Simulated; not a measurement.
# Na4O6Pb4, r2SCAN: a self-consistent calculation at fixed positions

Program: an electronic-structure code (development build), plane waves with its own PAW datasets. The cell is a known structure type with other elements put in, at an estimated volume, with no exact symmetry. It was generated, and needn't be a real material.

## Input

Lengths are in Å, energies in eV and positions fractional. Keys for the starting density, mixing and convergence are left out.

```yaml
crystal:
  lattice:
    - [-4.04257375, 4.02519454, 4.0337605]
    - [4.02898088, -4.02691965, 4.02189172]
    - [4.03976958, 4.02411547, -4.03548459]
  atoms:
    - { symbol: Na, position: [0.037078, 0.043445, 0.042972] }
    - { symbol: Na, position: [0.510046, 0.004214, 0.454639] }
    - { symbol: Na, position: [0.454117, 0.497478, 0.990093] }
    - { symbol: Na, position: [0.992926, 0.443366, 0.50047] }
    - { symbol: O, position: [0.247313, 0.542481, 0.286924] }
    - { symbol: O, position: [0.747385, 0.950599, 0.196649] }
    - { symbol: O, position: [0.293017, 0.253856, 0.545598] }
    - { symbol: O, position: [0.206273, 0.746696, 0.961135] }
    - { symbol: O, position: [0.54157, 0.279126, 0.244066] }
    - { symbol: O, position: [0.96759, 0.218366, 0.754728] }
    - { symbol: Pb, position: [0.518745, 0.521066, 0.523393] }
    - { symbol: Pb, position: [0.492869, 0.99361, 0.982535] }
    - { symbol: Pb, position: [0.987864, 0.505182, 0.002331] }
    - { symbol: Pb, position: [0.998742, 0.988043, 0.50715] }
kpoints:
  mp_grid: { grid: [3, 3, 3], shift: [0.5, 0.0, 0.5] }
magnetization:
  spin_polarized: false
scf:
  occupations: { method: cold, width: 0.0376 }
  lower_state_search: "off"
hamiltonian:
  pseudopotentials: { kind: paw }
  xc: r2scan
basis:
  ecutwfc: 500
```

## Result

- Free energy: -57051.5853 eV per cell, -4075.1132 eV per atom (its zero depends on the PAW datasets)
- Energy extrapolated to zero smearing: -57051.5853 eV per cell
- Valence electrons: 128
- k-points at the start of the run: 14
- Spin: not polarised

Electrons near each atom are the smooth valence density's integral over a sphere (radii in Å: Na 1.40, O 0.95, Pb 1.40). The spheres may overlap, only waves up to 11 Å⁻¹ are summed, and the values aren't ionic charges.

| Atom | Electrons |
|---|---|
| Na 1 | 8.19 |
| Na 2 | 8.19 |
| Na 3 | 8.20 |
| Na 4 | 8.20 |
| O 5 | 5.70 |
| O 6 | 5.69 |
| O 7 | 5.70 |
| O 8 | 5.74 |
| O 9 | 5.69 |
| O 10 | 5.73 |
| Pb 11 | 12.16 |
| Pb 12 | 12.34 |
| Pb 13 | 12.35 |
| Pb 14 | 12.24 |

Long-wave Fourier components of the smooth valence density, as its integral over the cell times exp(-iG·r), in electrons:

| h k l | d, Å | Re | Im |
|---|---|---|---|
| 1 0 -1 | 5.710 | -0.48 | -10.7 |
| 1 -1 0 | 5.701 | -0.30 | 11.3 |
| 0 0 1 | 5.697 | 1.13 | -8.43 |
| 0 1 -1 | 5.695 | -0.33 | 12.2 |
| 1 0 0 | 5.693 | 0.28 | -9.68 |
| 0 1 0 | 5.691 | 0.03 | -9.91 |
| 1 -1 -1 | 4.034 | -18.6 | -2.42 |
| 1 1 -1 | 4.028 | -19.6 | 0.28 |
| 1 -1 1 | 4.025 | -18.8 | 1.56 |
| 2 -1 -1 | 3.296 | -3.93 | 8.68 |
| 1 0 -2 | 3.295 | -3.45 | -4.52 |
| 1 1 -2 | 3.293 | -3.08 | -6.04 |
| 2 0 -1 | 3.293 | 3.90 | -6.49 |
| 2 -1 0 | 3.290 | -2.77 | 7.28 |

This state isn't known to be the ground state.
